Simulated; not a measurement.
# Ba15O16, PBE +U: a self-consistent calculation at fixed positions

Program: an electronic-structure code (development build), plane waves with its own PAW datasets. The cell is a crystal's, with a point defect. It was generated, and needn't be a real material.

## Input

Lengths are in Å, energies in eV and positions fractional. Keys for the starting density, mixing and convergence are left out.

```yaml
crystal:
  lattice:
    - [-5.55195375, 5.55195375, 5.55195375]
    - [5.55195375, -5.55195375, 5.55195375]
    - [5.55195375, 5.55195375, -5.55195375]
  atoms:
    - { symbol: Ba, position: [0.0, 0.25, 0.75] }
    - { symbol: Ba, position: [0.0, 0.5, 0.5] }
    - { symbol: Ba, position: [0.0, 0.75, 0.25] }
    - { symbol: Ba, position: [0.25, 0.0, 0.75] }
    - { symbol: Ba, position: [0.25, 0.25, 0.5] }
    - { symbol: Ba, position: [0.25, 0.5, 0.25] }
    - { symbol: Ba, position: [0.25, 0.75, 0.0] }
    - { symbol: Ba, position: [0.5, 0.0, 0.5] }
    - { symbol: Ba, position: [0.5, 0.25, 0.25] }
    - { symbol: Ba, position: [0.5, 0.5, 0.0] }
    - { symbol: Ba, position: [0.5, 0.75, 0.75] }
    - { symbol: Ba, position: [0.75, 0.0, 0.25] }
    - { symbol: Ba, position: [0.75, 0.25, 0.0] }
    - { symbol: Ba, position: [0.75, 0.5, 0.75] }
    - { symbol: Ba, position: [0.75, 0.75, 0.5] }
    - { symbol: O, position: [0.5, 0.5, 0.5] }
    - { symbol: O, position: [0.5, 0.75, 0.25] }
    - { symbol: O, position: [0.5, 0.0, 0.0] }
    - { symbol: O, position: [0.5, 0.25, 0.75] }
    - { symbol: O, position: [0.75, 0.5, 0.25] }
    - { symbol: O, position: [0.75, 0.75, 0.0], spin: 1.0 }
    - { symbol: O, position: [0.75, 0.0, 0.75] }
    - { symbol: O, position: [0.75, 0.25, 0.5] }
    - { symbol: O, position: [0.0, 0.5, 0.0] }
    - { symbol: O, position: [0.0, 0.75, 0.75] }
    - { symbol: O, position: [0.0, 0.0, 0.5] }
    - { symbol: O, position: [0.0, 0.25, 0.25] }
    - { symbol: O, position: [0.25, 0.5, 0.75] }
    - { symbol: O, position: [0.25, 0.75, 0.5] }
    - { symbol: O, position: [0.25, 0.0, 0.25] }
    - { symbol: O, position: [0.25, 0.25, 0.0], spin: 1.0 }
kpoints:
  mp_grid: { grid: [3, 3, 3], shift: [0.0, 0.0, 0.0] }
magnetization:
  spin_polarized: true
scf:
  occupations: { method: fermi_dirac }
  lower_state_search: full
hamiltonian:
  pseudopotentials: { kind: paw }
  xc: pbe
  hubbard:
    projectors: all-electron-ortho-atomic
    sites: [{ species: O, l: p, u_eff: 5.62 }]
basis:
  ecutwfc: 420
```

## Result

- Free energy: -98333.9387 eV per cell, -3172.0625 eV per atom (its zero depends on the PAW datasets)
- Energy extrapolated to zero smearing: -98333.9374 eV per cell
- Valence electrons: 246
- k-points at the start of the run: 14 (the crystal's symmetry wasn't imposed)
- Spin: collinear

Electrons near each atom are the smooth valence density's integral over a sphere (radii in Å: Ba 1.40, O 0.95). The spheres may overlap, only waves up to 11 Å⁻¹ are summed, and the values aren't ionic charges. The spin moments are the program's own, from other spheres that don't overlap.

| Atom | Electrons | Spin moment, μB |
|---|---|---|
| Ba 1 | 7.39 | 0.00 |
| Ba 2 | 7.40 | 0.00 |
| Ba 3 | 7.39 | 0.00 |
| Ba 4 | 7.39 | 0.00 |
| Ba 5 | 7.39 | 0.00 |
| Ba 6 | 7.39 | 0.00 |
| Ba 7 | 7.39 | 0.00 |
| Ba 8 | 7.40 | 0.00 |
| Ba 9 | 7.39 | 0.00 |
| Ba 10 | 7.37 | 0.00 |
| Ba 11 | 7.39 | 0.00 |
| Ba 12 | 7.39 | 0.00 |
| Ba 13 | 7.39 | 0.00 |
| Ba 14 | 7.39 | 0.00 |
| Ba 15 | 7.39 | 0.00 |
| O 16 | 5.66 | 0.00 |
| O 17 | 5.66 | 0.00 |
| O 18 | 5.66 | 0.00 |
| O 19 | 5.66 | 0.00 |
| O 20 | 5.66 | 0.00 |
| O 21 | 5.44 | 0.91 |
| O 22 | 5.62 | 0.00 |
| O 23 | 5.66 | 0.00 |
| O 24 | 5.66 | 0.00 |
| O 25 | 5.62 | 0.00 |
| O 26 | 5.66 | 0.00 |
| O 27 | 5.62 | 0.00 |
| O 28 | 5.66 | 0.00 |
| O 29 | 5.66 | 0.00 |
| O 30 | 5.62 | 0.00 |
| O 31 | 5.44 | -0.91 |

Long-wave Fourier components of the smooth valence density, as its integral over the cell times exp(-iG·r), in electrons:

| h k l | d, Å | Re | Im |
|---|---|---|---|
| 0 0 1 | 7.852 | -8.68 | 0.00 |
| 0 1 0 | 7.852 | -7.93 | 0.00 |
| 0 1 -1 | 7.852 | -7.93 | 0.00 |
| 1 0 0 | 7.852 | -7.93 | 0.00 |
| 1 0 -1 | 7.852 | -7.93 | 0.00 |
| 1 -1 0 | 7.852 | -8.68 | 0.00 |
| 1 1 -1 | 5.552 | -5.90 | 0.00 |
| 1 -1 1 | 5.552 | -7.65 | 0.00 |
| 1 -1 -1 | 5.552 | -7.65 | 0.00 |
| 0 1 1 | 4.533 | -5.84 | 0.00 |
| 0 1 -2 | 4.533 | -5.84 | 0.00 |
| 0 2 -1 | 4.533 | -5.32 | 0.00 |
| 1 0 1 | 4.533 | -5.84 | 0.00 |
| 1 0 -2 | 4.533 | -5.84 | 0.00 |

A later search on this cell and these settings reached a lower state, so the state above isn't the ground state.
